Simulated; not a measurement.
# Au16, PBE: a self-consistent calculation at fixed positions

Program: an electronic-structure code (development build), plane waves with its own PAW datasets. The cell is strained, with displaced atoms. It was generated, and needn't be a real material.

## Input

Lengths are in Å, energies in eV and positions fractional. Keys for the starting density, mixing and convergence are left out.

```yaml
crystal:
  lattice:
    - [-4.134958, 4.15798, 8.322594]
    - [4.152057, 0.017988, 4.160852]
    - [-0.000256, 4.120348, -4.142608]
  atoms:
    - { symbol: Au, position: [0.990749, 0.002766, 0.967474] }
    - { symbol: Au, position: [0.016188, 0.475634, 0.991769] }
    - { symbol: Au, position: [0.255522, 0.253755, 0.220307] }
    - { symbol: Au, position: [0.258085, 0.754305, 0.259121] }
    - { symbol: Au, position: [0.485172, 0.49551, 0.506999] }
    - { symbol: Au, position: [0.509292, 0.015995, 0.04116] }
    - { symbol: Au, position: [0.509892, 0.000691, 0.518143] }
    - { symbol: Au, position: [0.473969, 0.512115, 0.992107] }
    - { symbol: Au, position: [0.735426, 0.714265, 0.688356] }
    - { symbol: Au, position: [0.761639, 0.309925, 0.269935] }
    - { symbol: Au, position: [0.747846, 0.202863, 0.690813] }
    - { symbol: Au, position: [0.757625, 0.718136, 0.206168] }
    - { symbol: Au, position: [0.994929, 0.515261, 0.512688] }
    - { symbol: Au, position: [0.997815, 0.037417, 0.546621] }
    - { symbol: Au, position: [0.266221, 0.719094, 0.723929] }
    - { symbol: Au, position: [0.238415, 0.226885, 0.736864] }
kpoints:
  mp_grid: { grid: [2, 4, 4], shift: [0.0, 0.5, 0.0] }
magnetization:
  spin_polarized: false
scf:
  occupations: { method: fermi_dirac }
  lower_state_search: "off"
hamiltonian:
  pseudopotentials: { kind: paw }
  xc: pbe
basis:
  ecutwfc: 420
```

## Result

- Free energy: -210386.3966 eV per cell, -13149.1498 eV per atom (its zero depends on the PAW datasets)
- Energy extrapolated to zero smearing: -210386.3247 eV per cell
- Valence electrons: 304
- k-points at the start of the run: 16
- Spin: not polarised

Electrons near each atom are the smooth valence density's integral over a sphere (radii in Å: Au 1.40). The spheres may overlap, only waves up to 11 Å⁻¹ are summed, and the values aren't ionic charges.

| Atom | Electrons |
|---|---|
| Au 1 | 17.84 |
| Au 2 | 17.91 |
| Au 3 | 17.88 |
| Au 4 | 17.85 |
| Au 5 | 17.94 |
| Au 6 | 17.80 |
| Au 7 | 17.86 |
| Au 8 | 17.86 |
| Au 9 | 17.97 |
| Au 10 | 17.99 |
| Au 11 | 17.87 |
| Au 12 | 17.84 |
| Au 13 | 17.86 |
| Au 14 | 17.96 |
| Au 15 | 17.93 |
| Au 16 | 17.90 |

Long-wave Fourier components of the smooth valence density, as its integral over the cell times exp(-iG·r), in electrons:

| h k l | d, Å | Re | Im |
|---|---|---|---|
| 1 0 0 | 9.584 | -1.53 | -2.37 |
| 0 1 0 | 5.010 | -8.75 | -4.79 |
| 1 1 -1 | 5.002 | -3.42 | -6.62 |
| 0 0 1 | 4.983 | -11.2 | 7.55 |
| 1 1 0 | 4.805 | -1.34 | -7.29 |
| 2 0 0 | 4.792 | -0.67 | 8.25 |
| 0 1 -1 | 4.777 | -1.21 | -10.5 |
| 1 0 -1 | 4.777 | 0.05 | -17.9 |
| 2 1 -1 | 4.156 | 1.20 | 11.7 |
| 1 -1 0 | 4.148 | 0.95 | 8.72 |
| 1 0 1 | 4.134 | 2.97 | -1.86 |
| 2 1 0 | 3.819 | 4.87 | -13.5 |
| 2 0 -1 | 3.803 | 2.23 | -9.01 |
| 1 -1 1 | 3.794 | -3.47 | 11.9 |

This state isn't known to be the ground state.
